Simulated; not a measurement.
# Cl2F4As6, PBE: a self-consistent calculation at fixed positions

Program: an electronic-structure code (development build), plane waves with its own PAW datasets. The cell is disordered. It was generated, and needn't be a real material.

## Input

Lengths are in Å, energies in eV and positions fractional. Keys for the starting density, mixing and convergence are left out.

```yaml
crystal:
  lattice:
    - [6.138637, 0.029466, 0.330077]
    - [0.893384, 6.845277, -0.829209]
    - [0.065136, 0.301971, 6.772531]
  atoms:
    - { symbol: Cl, position: [0.325258, 0.511441, 0.146962] }
    - { symbol: Cl, position: [0.940558, 0.185393, 0.672462] }
    - { symbol: F, position: [0.977323, 0.558298, 0.767614] }
    - { symbol: F, position: [0.629074, 0.542369, 0.874491] }
    - { symbol: F, position: [0.87523, 0.643515, 0.090956] }
    - { symbol: F, position: [0.830211, 0.327984, 0.03575] }
    - { symbol: As, position: [0.660062, 0.062659, 0.259763] }
    - { symbol: As, position: [0.156575, 0.125743, 0.212079] }
    - { symbol: As, position: [0.416759, 0.230396, 0.770224] }
    - { symbol: As, position: [0.276886, 0.810807, 0.839232] }
    - { symbol: As, position: [0.01726, 0.775711, 0.451566] }
    - { symbol: As, position: [0.646653, 0.494969, 0.472109] }
kpoints:
  mp_grid: { grid: [3, 3, 3], shift: [0.0, 0.5, 0.0] }
magnetization:
  spin_polarized: false
scf:
  occupations: { method: fermi_dirac }
  lower_state_search: "off"
hamiltonian:
  pseudopotentials: { kind: paw }
  xc: pbe
basis:
  ecutwfc: 420
```

## Result

- Free energy: -34513.9342 eV per cell, -2876.1612 eV per atom (its zero depends on the PAW datasets)
- Energy extrapolated to zero smearing: -34513.7823 eV per cell
- Valence electrons: 132
- k-points at the start of the run: 14
- Spin: not polarised

Electrons near each atom are the smooth valence density's integral over a sphere (radii in Å: Cl 1.28, F 0.96, As 1.40). The spheres may overlap, only waves up to 11 Å⁻¹ are summed, and the values aren't ionic charges.

| Atom | Electrons |
|---|---|
| Cl 1 | 6.00 |
| Cl 2 | 5.99 |
| F 3 | 6.50 |
| F 4 | 6.49 |
| F 5 | 6.49 |
| F 6 | 6.50 |
| As 7 | 13.37 |
| As 8 | 13.37 |
| As 9 | 13.29 |
| As 10 | 13.28 |
| As 11 | 13.32 |
| As 12 | 13.26 |

Long-wave Fourier components of the smooth valence density, as its integral over the cell times exp(-iG·r), in electrons:

| h k l | d, Å | Re | Im |
|---|---|---|---|
| 0 1 0 | 6.873 | -6.43 | -4.39 |
| 0 0 1 | 6.743 | 3.70 | -1.40 |
| 1 0 0 | 6.082 | 4.58 | 2.88 |
| 0 1 -1 | 5.026 | 3.35 | 8.65 |
| 1 1 0 | 4.886 | 9.94 | -2.27 |
| 1 0 1 | 4.691 | 8.11 | -18.1 |
| 0 1 1 | 4.625 | -5.97 | -19.9 |
| 1 0 -1 | 4.359 | -15.7 | -0.87 |
| 1 -1 0 | 4.283 | -1.09 | -33.3 |
| 1 1 1 | 3.957 | -0.79 | -8.29 |
| 1 1 -1 | 3.956 | -12.7 | -14.3 |
| 1 -1 1 | 3.797 | 2.48 | -0.64 |
| 1 -1 -1 | 3.457 | -22.2 | 17.8 |
| 0 2 0 | 3.437 | -4.09 | -20.7 |

This state isn't known to be the ground state.
